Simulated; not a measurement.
# SmO6Ba2Re, PBE: a self-consistent calculation at fixed positions

Program: an electronic-structure code (development build), plane waves with its own PAW datasets. The cell is disordered. It was generated, and needn't be a real material.

## Input

Lengths are in Å, energies in eV and positions fractional. Keys for the starting density, mixing and convergence are left out.

```yaml
crystal:
  lattice:
    - [5.941246, 0.583735, 0.074264]
    - [0.015461, 4.932929, 0.605325]
    - [0.457372, -0.604217, 5.829041]
  atoms:
    - { symbol: Sm, position: [0.312773, 0.44719, 0.563842] }
    - { symbol: O, position: [0.247213, 0.410403, 0.997071] }
    - { symbol: O, position: [0.719025, 0.544666, 0.355766] }
    - { symbol: O, position: [0.089838, 0.118515, 0.056125] }
    - { symbol: O, position: [0.291371, 0.948069, 0.596298] }
    - { symbol: O, position: [0.182179, 0.748051, 0.236353] }
    - { symbol: O, position: [0.221314, 0.07491, 0.307909] }
    - { symbol: Ba, position: [0.806338, 0.030869, 0.473606] }
    - { symbol: Ba, position: [0.817864, 0.525773, 0.909355] }
    - { symbol: Re, position: [0.510788, 0.060486, 0.044747] }
kpoints:
  mp_grid: { grid: [3, 4, 3], shift: [0.0, 0.0, 0.0] }
magnetization:
  spin_polarized: false
scf:
  occupations: { method: fermi_dirac }
  lower_state_search: "off"
hamiltonian:
  pseudopotentials: { kind: paw }
  xc: pbe
basis:
  ecutwfc: 420
```

## Result

- Free energy: -34399.8243 eV per cell, -3439.9824 eV per atom (its zero depends on the PAW datasets)
- Energy extrapolated to zero smearing: -34399.3169 eV per cell
- Valence electrons: 87
- k-points at the start of the run: 19
- Spin: not polarised

Electrons near each atom are the smooth valence density's integral over a sphere (radii in Å: Sm 1.40, O 0.95, Ba 1.40, Re 1.40). The spheres may overlap, only waves up to 11 Å⁻¹ are summed, and the values aren't ionic charges.

| Atom | Electrons |
|---|---|
| Sm 1 | 13.62 |
| O 2 | 5.44 |
| O 3 | 5.50 |
| O 4 | 5.41 |
| O 5 | 5.47 |
| O 6 | 5.39 |
| O 7 | 5.48 |
| Ba 8 | 7.46 |
| Ba 9 | 7.47 |
| Re 10 | 13.24 |

Long-wave Fourier components of the smooth valence density, as its integral over the cell times exp(-iG·r), in electrons:

| h k l | d, Å | Re | Im |
|---|---|---|---|
| 1 0 0 | 5.921 | -6.67 | -16.6 |
| 0 0 1 | 5.859 | 0.21 | -9.48 |
| 0 1 0 | 4.944 | 3.32 | -8.78 |
| 1 0 1 | 4.338 | -1.27 | 1.83 |
| 1 0 -1 | 4.011 | 0.19 | 6.15 |
| 1 1 0 | 3.998 | -7.10 | 2.10 |
| 0 1 1 | 3.799 | 7.74 | -14.0 |
| 0 1 -1 | 3.758 | 4.29 | 2.57 |
| 1 -1 0 | 3.620 | 2.15 | -4.54 |
| 1 1 1 | 3.401 | -18.1 | -5.22 |
| 1 1 -1 | 3.211 | -7.46 | -0.51 |
| 1 -1 1 | 3.136 | -15.6 | -2.91 |
| 1 -1 -1 | 3.026 | -1.90 | -4.55 |
| 2 0 0 | 2.961 | -20.0 | 1.37 |

This state isn't known to be the ground state.
